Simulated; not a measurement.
# Hg2Pd4S7, PBE: a self-consistent calculation at fixed positions

Program: an electronic-structure code (development build), plane waves with its own PAW datasets. The cell is a crystal's, with a point defect. It was generated, and needn't be a real material.

## Input

Lengths are in Å, energies in eV and positions fractional. Keys for the starting density, mixing and convergence are left out.

```yaml
crystal:
  lattice:
    - [5.236982, 0.005161, -5.245414]
    - [-0.003536, 5.147347, -0.008696]
    - [5.24538, -0.012232, 5.253812]
  atoms:
    - { symbol: Hg, position: [0.999278, 0.993781, 0.00754] }
    - { symbol: Hg, position: [0.49847, 0.004825, 0.499709] }
    - { symbol: Pd, position: [0.253451, 0.490805, 0.740076] }
    - { symbol: Pd, position: [0.741319, 0.502798, 0.239789] }
    - { symbol: Pd, position: [0.00312, 0.010151, 0.51233] }
    - { symbol: Pd, position: [0.503244, 0.00561, 0.000887] }
    - { symbol: S, position: [0.027343, 0.26646, 0.24588] }
    - { symbol: S, position: [0.520317, 0.278517, 0.745589] }
    - { symbol: S, position: [0.253494, 0.730219, 0.026651] }
    - { symbol: S, position: [0.74933, 0.739453, 0.515846] }
    - { symbol: S, position: [0.252273, 0.722439, 0.478117] }
    - { symbol: S, position: [0.750207, 0.710544, 0.968445] }
    - { symbol: S, position: [0.967487, 0.27106, 0.751761] }
kpoints:
  mp_grid: { grid: [3, 4, 3], shift: [0.5, 0.0, 0.0] }
magnetization:
  spin_polarized: false
scf:
  occupations: { method: fermi_dirac }
  lower_state_search: "off"
hamiltonian:
  pseudopotentials: { kind: paw }
  xc: pbe
basis:
  ecutwfc: 420
```

## Result

- Free energy: -61829.3078 eV per cell, -4756.1006 eV per atom (its zero depends on the PAW datasets)
- Energy extrapolated to zero smearing: -61829.1258 eV per cell
- Valence electrons: 154
- k-points at the start of the run: 19
- Spin: not polarised

Electrons near each atom are the smooth valence density's integral over a sphere (radii in Å: Hg 1.40, Pd 1.40, S 1.32). The spheres may overlap, only waves up to 11 Å⁻¹ are summed, and the values aren't ionic charges.

| Atom | Electrons |
|---|---|
| Hg 1 | 19.00 |
| Hg 2 | 18.86 |
| Pd 3 | 17.42 |
| Pd 4 | 17.23 |
| Pd 5 | 17.43 |
| Pd 6 | 17.22 |
| S 7 | 5.38 |
| S 8 | 5.45 |
| S 9 | 5.35 |
| S 10 | 5.39 |
| S 11 | 5.42 |
| S 12 | 5.37 |
| S 13 | 5.42 |

Long-wave Fourier components of the smooth valence density, as its integral over the cell times exp(-iG·r), in electrons:

| h k l | d, Å | Re | Im |
|---|---|---|---|
| 0 0 1 | 7.424 | 0.02 | 5.49 |
| 1 0 0 | 7.412 | 3.64 | 0.74 |
| 1 0 -1 | 5.250 | -22.5 | 6.27 |
| 1 0 1 | 5.241 | 28.8 | -0.84 |
| 0 1 0 | 5.147 | 28.7 | 2.48 |
| 0 1 -1 | 4.237 | -5.56 | 1.90 |
| 1 1 0 | 4.231 | 0.42 | -3.64 |
| 1 -1 0 | 4.225 | 1.27 | 3.10 |
| 0 1 1 | 4.223 | 4.62 | 0.84 |
| 0 0 2 | 3.712 | 31.5 | -6.72 |
| 2 0 0 | 3.706 | 24.7 | -1.89 |
| 1 1 -1 | 3.682 | 31.5 | -0.21 |
| 1 -1 1 | 3.675 | -20.3 | -1.55 |
| 1 1 1 | 3.670 | -26.5 | -0.83 |

This state isn't known to be the ground state.
